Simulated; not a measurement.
# LuSi2Co2, PBEsol: a self-consistent calculation at fixed positions

Program: an electronic-structure code (development build), plane waves with its own PAW datasets. The cell is a known structure type with other elements put in, at an estimated volume. It was generated, and needn't be a real material.

## Input

Lengths are in Å, energies in eV and positions fractional. Keys for the starting density, mixing and convergence are left out.

```yaml
crystal:
  lattice:
    - [0.0, 4.043648, 0.0]
    - [4.043648, 0.0, 0.0]
    - [2.021824, 2.021824, -4.603649]
  atoms:
    - { symbol: Lu, position: [0.0, 0.0, 0.0] }
    - { symbol: Si, position: [0.378, 0.378, 0.244] }
    - { symbol: Si, position: [0.622, 0.622, 0.756] }
    - { symbol: Co, position: [0.75, 0.25, 0.5] }
    - { symbol: Co, position: [0.25, 0.75, 0.5] }
kpoints:
  mp_grid: { grid: [5, 5, 4], shift: [0.5, 0.5, 0.0] }
magnetization:
  spin_polarized: false
scf:
  occupations: { method: fermi_dirac, width: 0.1463 }
  lower_state_search: "off"
hamiltonian:
  pseudopotentials: { kind: paw }
  xc: pbesol
basis:
  ecutwfc: 420
```

## Result

- Free energy: -26044.3428 eV per cell, -5208.8686 eV per atom (its zero depends on the PAW datasets)
- Energy extrapolated to zero smearing: -26044.2115 eV per cell
- Valence electrons: 67
- k-points at the start of the run: 33
- Spin: not polarised

Electrons near each atom are the smooth valence density's integral over a sphere (radii in Å: Lu 1.40, Si 1.40, Co 1.39). The spheres may overlap, only waves up to 11 Å⁻¹ are summed, and the values aren't ionic charges.

| Atom | Electrons |
|---|---|
| Lu 1 | 22.85 |
| Si 2 | 3.78 |
| Si 3 | 3.78 |
| Co 4 | 16.92 |
| Co 5 | 16.92 |

Long-wave Fourier components of the smooth valence density, as its integral over the cell times exp(-iG·r), in electrons:

| h k l | d, Å | Re | Im |
|---|---|---|---|
| 0 0 1 | 4.604 | -8.70 | 0.00 |
| 0 1 0 | 3.702 | 16.6 | 0.00 |
| 0 1 1 | 3.702 | 16.6 | 0.00 |
| 1 0 0 | 3.702 | 16.6 | 0.00 |
| 1 0 1 | 3.702 | 16.6 | 0.00 |
| 1 1 1 | 2.859 | -6.09 | 0.00 |
| 1 -1 0 | 2.859 | -6.09 | 0.00 |
| 0 1 2 | 2.445 | 15.6 | 0.00 |
| 0 1 -1 | 2.445 | 15.6 | 0.00 |
| 1 0 2 | 2.445 | 15.6 | 0.00 |
| 1 0 -1 | 2.445 | 15.6 | 0.00 |
| 1 1 0 | 2.429 | 37.1 | 0.00 |
| 1 1 2 | 2.429 | 37.1 | 0.00 |
| 1 -1 1 | 2.429 | 37.1 | 0.00 |

This state isn't known to be the ground state.
